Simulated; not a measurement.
# Ca2Ti2O6, r2SCAN: a self-consistent calculation at fixed positions

Program: an electronic-structure code (development build), plane waves with its own PAW datasets. The cell matches entry 1011210 of the Crystallography Open Database, at 0.965 times its volume per atom. It carries a charge of -1 e.

## Input

Lengths are in Å, energies in eV and positions fractional. Keys for the starting density, mixing and convergence are left out.

```yaml
crystal:
  lattice:
    - [5.23848366, 5.30171696, 0.0]
    - [2.61924183, -2.65085848, 0.0]
    - [0.0, 0.0, -3.73175269]
  atoms:
    - { symbol: Ca, position: [0.25, 0.5, 0.0] }
    - { symbol: Ca, position: [0.75, 0.5, 0.0] }
    - { symbol: Ti, position: [0.0, 0.0, 0.5] }
    - { symbol: Ti, position: [0.5, 0.0, 0.5] }
    - { symbol: O, position: [0.0, 0.0, 0.0] }
    - { symbol: O, position: [0.5, 0.0, 0.0] }
    - { symbol: O, position: [0.25, 0.0, 0.5] }
    - { symbol: O, position: [0.75, 0.0, 0.5] }
    - { symbol: O, position: [0.0, 0.5, 0.5] }
    - { symbol: O, position: [0.5, 0.5, 0.5] }
kpoints:
  mp_grid: { grid: [3, 5, 5], shift: [0.5, 0.0, 0.0] }
magnetization:
  spin_polarized: true
scf:
  occupations: { method: fermi_dirac }
hamiltonian:
  pseudopotentials: { kind: paw }
  xc: r2scan
total_charge: -1
basis:
  ecutwfc: 500
```

## Result

- Free energy: -12067.2717 eV per cell, -1206.7272 eV per atom (its zero depends on the PAW datasets)
- Energy extrapolated to zero smearing: -12067.2330 eV per cell
- Valence electrons: 81
- k-points at the start of the run: 24
- Spin: collinear, with every site's spin moment under 0.01 μB

Electrons near each atom are the smooth valence density's integral over a sphere (radii in Å: Ca 1.40, Ti 1.40, O 0.95). The spheres may overlap, only waves up to 11 Å⁻¹ are summed, and the values aren't ionic charges.

| Atom | Electrons |
|---|---|
| Ca 1 | 8.49 |
| Ca 2 | 8.49 |
| Ti 3 | 13.22 |
| Ti 4 | 13.22 |
| O 5 | 5.90 |
| O 6 | 5.90 |
| O 7 | 5.90 |
| O 8 | 5.90 |
| O 9 | 5.91 |
| O 10 | 5.91 |

Long-wave Fourier components of the smooth valence density, as the integral over the cell of the density times exp(-iG·r), in electrons:

| h k l | d, Å | Re | Im |
|---|---|---|---|
| 0 0 1 | 3.732 | -13.9 | 0.00 |
| 0 1 0 | 3.726 | 13.9 | 0.00 |
| 2 0 0 | 3.726 | 13.9 | 0.00 |
| 2 -1 0 | 2.651 | 14.7 | 0.00 |
| 0 1 1 | 2.637 | -14.7 | 0.00 |
| 0 1 -1 | 2.637 | -14.7 | 0.00 |
| 2 0 1 | 2.637 | -14.7 | 0.00 |
| 2 0 -1 | 2.637 | -14.7 | 0.00 |
| 2 1 0 | 2.619 | 14.6 | 0.00 |
| 2 -1 1 | 2.161 | 17.9 | 0.00 |
| 2 -1 -1 | 2.161 | 17.9 | 0.00 |
| 2 1 1 | 2.144 | 17.7 | 0.00 |
| 2 1 -1 | 2.144 | 17.7 | 0.00 |
| 0 0 2 | 1.866 | 31.8 | 0.00 |

This state isn't known to be the ground state.
